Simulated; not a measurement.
# H2Eu2N8, PBE: a self-consistent calculation at fixed positions

Program: an electronic-structure code (development build), plane waves with its own PAW datasets. The cell is a known structure type with other elements put in, then strained and with its atoms displaced. It was generated, and needn't be a real material.

## Input

Lengths are in Å, energies in eV and positions fractional. Keys for the starting density, mixing and convergence are left out.

```yaml
crystal:
  lattice:
    - [-0.02199, 5.236789, -0.033475]
    - [5.246379, -0.02199, 0.003114]
    - [2.608759, 2.644338, -5.809071]
  atoms:
    - { symbol: H, position: [0.369098, 0.12331, 0.754088] }
    - { symbol: H, position: [0.619482, 0.881509, 0.246258] }
    - { symbol: Eu, position: [0.870139, 0.619294, 0.753843] }
    - { symbol: Eu, position: [0.115675, 0.379536, 0.241758] }
    - { symbol: "N", position: [0.2099, 0.347789, 0.593376] }
    - { symbol: "N", position: [0.86259, 0.189335, 0.085098] }
    - { symbol: "N", position: [0.686138, 0.060431, 0.591822] }
    - { symbol: "N", position: [0.577544, 0.712339, 0.089717] }
    - { symbol: "N", position: [0.776575, 0.673528, 0.399918] }
    - { symbol: "N", position: [0.159214, 0.810964, 0.91214] }
    - { symbol: "N", position: [0.306674, 0.924828, 0.419135] }
    - { symbol: "N", position: [0.424989, 0.276634, 0.921085] }
kpoints:
  mp_grid: { grid: [4, 4, 3], shift: [0.0, 0.0, 0.5] }
magnetization:
  spin_polarized: false
scf:
  occupations: { method: fermi_dirac }
  lower_state_search: "off"
hamiltonian:
  pseudopotentials: { kind: paw }
  xc: pbe
basis:
  ecutwfc: 420
```

## Result

- Free energy: -20600.4137 eV per cell, -1716.7011 eV per atom (its zero depends on the PAW datasets)
- Energy extrapolated to zero smearing: -20599.8261 eV per cell
- Valence electrons: 76
- k-points at the start of the run: 26
- Spin: not polarised

Electrons near each atom are the smooth valence density's integral over a sphere (radii in Å: H 0.66, Eu 1.40, N 1.02). The spheres may overlap, only waves up to 11 Å⁻¹ are summed, and the values aren't ionic charges.

| Atom | Electrons |
|---|---|
| H 1 | 0.45 |
| H 2 | 0.46 |
| Eu 3 | 14.71 |
| Eu 4 | 14.71 |
| N 5 | 4.27 |
| N 6 | 4.30 |
| N 7 | 4.27 |
| N 8 | 4.29 |
| N 9 | 4.26 |
| N 10 | 4.29 |
| N 11 | 4.26 |
| N 12 | 4.30 |

Long-wave Fourier components of the smooth valence density, as its integral over the cell times exp(-iG·r), in electrons:

| h k l | d, Å | Re | Im |
|---|---|---|---|
| 0 0 1 | 5.793 | 1.50 | -0.06 |
| 1 0 1 | 4.795 | -11.1 | -1.03 |
| 0 1 0 | 4.781 | -13.1 | 0.49 |
| 0 1 1 | 4.777 | -13.1 | -0.77 |
| 1 0 0 | 4.749 | 13.6 | 0.50 |
| 1 -1 0 | 3.722 | -0.25 | 0.76 |
| 1 1 1 | 3.691 | -0.46 | -0.48 |
| 1 -1 1 | 3.145 | 22.2 | -0.29 |
| 1 0 2 | 3.127 | -9.30 | -2.09 |
| 1 1 2 | 3.124 | 21.7 | 1.73 |
| 1 -1 -1 | 3.117 | -20.5 | -0.20 |
| 0 1 -1 | 3.112 | 6.09 | -0.98 |
| 0 1 2 | 3.109 | 7.12 | 0.34 |
| 1 1 0 | 3.101 | -22.0 | -1.26 |

This state isn't known to be the ground state.
